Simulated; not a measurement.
# Si2Gd, PBE: a self-consistent calculation at fixed positions

Program: an electronic-structure code (development build), plane waves with its own PAW datasets. The cell is a known structure type with other elements put in, then strained and with its atoms displaced. It was generated, and needn't be a real material.

## Input

Lengths are in Å, energies in eV and positions fractional. Keys for the starting density, mixing and convergence are left out.

```yaml
crystal:
  lattice:
    - [1.888147, 3.235248, -0.036303]
    - [-1.88819, 3.235273, 0.049165]
    - [-0.101479, 0.008817, 4.49198]
  atoms:
    - { symbol: Si, position: [0.362975, 0.336039, 0.498115] }
    - { symbol: Si, position: [0.662408, 0.685183, 0.490517] }
    - { symbol: Gd, position: [0.068079, 0.998624, 0.986966] }
kpoints:
  mp_grid: { grid: [6, 6, 4], shift: [0.0, 0.5, 0.0] }
magnetization:
  spin_polarized: false
scf:
  occupations: { method: fermi_dirac }
  lower_state_search: "off"
hamiltonian:
  pseudopotentials: { kind: paw }
  xc: pbe
basis:
  ecutwfc: 420
```

## Result

- Free energy: -10598.0364 eV per cell, -3532.6788 eV per atom (its zero depends on the PAW datasets)
- Energy extrapolated to zero smearing: -10597.6654 eV per cell
- Valence electrons: 26
- k-points at the start of the run: 72
- Spin: not polarised

Electrons near each atom are the smooth valence density's integral over a sphere (radii in Å: Si 1.40, Gd 1.40). The spheres may overlap, only waves up to 11 Å⁻¹ are summed, and the values aren't ionic charges.

| Atom | Electrons |
|---|---|
| Si 1 | 4.02 |
| Si 2 | 4.02 |
| Gd 3 | 15.94 |

Long-wave Fourier components of the smooth valence density, as its integral over the cell times exp(-iG·r), in electrons:

| h k l | d, Å | Re | Im |
|---|---|---|---|
| 0 0 1 | 4.489 | 9.10 | 0.97 |
| 1 0 0 | 3.260 | 8.57 | -4.56 |
| 0 1 0 | 3.260 | 9.99 | 0.19 |
| 1 1 0 | 3.235 | 9.01 | -4.40 |
| 0 1 1 | 2.690 | 10.2 | 0.84 |
| 1 0 -1 | 2.685 | 9.20 | -4.75 |
| 1 1 1 | 2.630 | 9.36 | -3.14 |
| 1 1 -1 | 2.620 | 8.75 | -4.56 |
| 1 0 1 | 2.592 | 9.44 | -3.13 |
| 0 1 -1 | 2.587 | 9.65 | -0.73 |
| 0 0 2 | 2.244 | 8.16 | 1.30 |
| 1 -1 0 | 1.887 | 5.30 | -2.54 |
| 0 1 2 | 1.885 | 5.97 | 1.03 |
| 1 0 -2 | 1.881 | 5.00 | -3.35 |

This state isn't known to be the ground state.
